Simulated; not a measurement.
# N2H12B2, a composed functional: a self-consistent calculation at fixed positions

Program: an electronic-structure code (development build), plane waves with its own PAW datasets. The cell is strained, with displaced atoms. It was generated, and needn't be a real material.

## Input

Lengths are in Å, energies in eV and positions fractional. Keys for the starting density, mixing and convergence are left out.

```yaml
crystal:
  lattice:
    - [5.41832, -0.098955, 0.068807]
    - [-0.089637, 4.978014, -0.031021]
    - [0.06359, -0.03165, 4.942442]
  atoms:
    - { symbol: "N", position: [0.00336, 0.2271, 0.311471] }
    - { symbol: "N", position: [0.502285, 0.761421, 0.818344] }
    - { symbol: H, position: [0.0001, 0.449234, 0.338034] }
    - { symbol: H, position: [0.494793, 0.546762, 0.847377] }
    - { symbol: H, position: [0.143046, 0.140662, 0.400121] }
    - { symbol: H, position: [0.358513, 0.844472, 0.886458] }
    - { symbol: H, position: [0.866458, 0.141237, 0.394426] }
    - { symbol: H, position: [0.644475, 0.84541, 0.896597] }
    - { symbol: B, position: [0.003661, 0.187943, 0.997809] }
    - { symbol: B, position: [0.50481, 0.827388, 0.492132] }
    - { symbol: H, position: [0.002811, 0.967134, 0.935145] }
    - { symbol: H, position: [0.498827, 0.041465, 0.442476] }
    - { symbol: H, position: [0.194643, 0.261075, 0.899482] }
    - { symbol: H, position: [0.305736, 0.734784, 0.388349] }
    - { symbol: H, position: [0.822619, 0.2639, 0.899378] }
    - { symbol: H, position: [0.688851, 0.733553, 0.400143] }
kpoints:
  mp_grid: { grid: [4, 4, 4], shift: [0.0, 0.0, 0.0] }
magnetization:
  spin_polarized: false
scf:
  occupations: { method: tetrahedron }
  lower_state_search: "off"
hamiltonian:
  pseudopotentials: { kind: paw }
  xc: { exchange: { pbe: 0.65, slater: 0.35 }, correlation: lda }
basis:
  ecutwfc: 420
```

## Result

- Free energy: -1279.5311 eV per cell, -79.9707 eV per atom (its zero depends on the PAW datasets)
- Valence electrons: 28
- k-points at the start of the run: 36
- Spin: not polarised

Electrons near each atom are the smooth valence density's integral over a sphere (radii in Å: N 1.02, H 0.66, B 1.15). The spheres may overlap, only waves up to 11 Å⁻¹ are summed, and the values aren't ionic charges.

| Atom | Electrons |
|---|---|
| N 1 | 5.64 |
| N 2 | 5.64 |
| H 3 | 0.78 |
| H 4 | 0.83 |
| H 5 | 0.99 |
| H 6 | 1.10 |
| H 7 | 1.14 |
| H 8 | 1.09 |
| B 9 | 3.93 |
| B 10 | 3.69 |
| H 11 | 0.86 |
| H 12 | 0.89 |
| H 13 | 0.82 |
| H 14 | 0.75 |
| H 15 | 0.81 |
| H 16 | 0.81 |

Long-wave Fourier components of the smooth valence density, as its integral over the cell times exp(-iG·r), in electrons:

| h k l | d, Å | Re | Im |
|---|---|---|---|
| 1 0 0 | 5.414 | 0.10 | -0.14 |
| 0 1 0 | 4.975 | 4.67 | -0.04 |
| 0 0 1 | 4.941 | 0.23 | -0.13 |
| 1 -1 0 | 3.731 | 0.51 | 13.8 |
| 1 0 1 | 3.696 | 1.04 | -7.67 |
| 1 0 -1 | 3.605 | 1.20 | 7.42 |
| 1 1 0 | 3.599 | -0.02 | -13.5 |
| 0 1 -1 | 3.527 | 6.21 | -0.28 |
| 0 1 1 | 3.485 | -6.81 | -0.79 |
| 1 -1 1 | 3.016 | 2.13 | 0.45 |
| 1 -1 -1 | 2.941 | 2.01 | 0.17 |
| 1 1 1 | 2.921 | 2.01 | -0.23 |
| 1 1 -1 | 2.898 | 2.07 | -0.40 |
| 2 0 0 | 2.707 | 8.75 | -0.26 |

This state isn't known to be the ground state.
